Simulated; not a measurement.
# Au2Zn4, PBE: a self-consistent calculation at fixed positions

Program: an electronic-structure code (development build), plane waves with its own PAW datasets. The cell is a known structure type with other elements put in, then strained and with its atoms displaced. It was generated, and needn't be a real material.

## Input

Lengths are in Å, energies in eV and positions fractional. Keys for the starting density, mixing and convergence are left out.

```yaml
crystal:
  lattice:
    - [-0.018971, -0.035069, 4.705522]
    - [3.076234, -3.112842, 2.363196]
    - [3.089542, 3.107179, -2.38779]
  atoms:
    - { symbol: Au, position: [0.245484, 0.027952, 0.017858] }
    - { symbol: Au, position: [0.78053, 0.993875, 0.007778] }
    - { symbol: Zn, position: [0.678058, 0.485086, 0.841422] }
    - { symbol: Zn, position: [0.108155, 0.20084, 0.441295] }
    - { symbol: Zn, position: [0.31234, 0.540984, 0.145401] }
    - { symbol: Zn, position: [0.839324, 0.823435, 0.499678] }
kpoints:
  mp_grid: { grid: [5, 4, 4], shift: [0.0, 0.0, 0.5] }
magnetization:
  spin_polarized: false
scf:
  occupations: { method: fermi_dirac }
  lower_state_search: "off"
hamiltonian:
  pseudopotentials: { kind: paw }
  xc: pbe
basis:
  ecutwfc: 420
```

## Result

- Free energy: -39571.5561 eV per cell, -6595.2593 eV per atom (its zero depends on the PAW datasets)
- Energy extrapolated to zero smearing: -39571.5293 eV per cell
- Valence electrons: 86
- k-points at the start of the run: 40
- Spin: not polarised

Electrons near each atom are the smooth valence density's integral over a sphere (radii in Å: Au 1.40, Zn 1.40). The spheres may overlap, only waves up to 11 Å⁻¹ are summed, and the values aren't ionic charges.

| Atom | Electrons |
|---|---|
| Au 1 | 18.67 |
| Au 2 | 18.71 |
| Zn 3 | 11.51 |
| Zn 4 | 11.63 |
| Zn 5 | 11.64 |
| Zn 6 | 11.43 |

Long-wave Fourier components of the smooth valence density, as its integral over the cell times exp(-iG·r), in electrons:

| h k l | d, Å | Re | Im |
|---|---|---|---|
| 0 1 0 | 4.371 | 17.5 | -1.00 |
| 0 0 1 | 4.362 | 22.0 | -5.53 |
| 1 1 -1 | 3.772 | 5.63 | -0.54 |
| 1 0 -1 | 3.755 | 3.75 | 0.08 |
| 1 1 0 | 3.726 | 2.32 | -1.29 |
| 1 0 0 | 3.718 | 7.62 | 1.56 |
| 0 1 -1 | 3.092 | 8.50 | 2.71 |
| 0 1 1 | 3.083 | 6.97 | -4.27 |
| 1 1 -2 | 2.400 | -23.1 | 4.92 |
| 1 2 -1 | 2.395 | 15.2 | -2.72 |
| 1 0 -2 | 2.393 | 22.7 | -1.55 |
| 1 -1 -1 | 2.382 | -19.3 | -1.15 |
| 1 2 0 | 2.381 | -26.4 | 1.57 |
| 1 -1 0 | 2.375 | 20.7 | 3.62 |

This state isn't known to be the ground state.
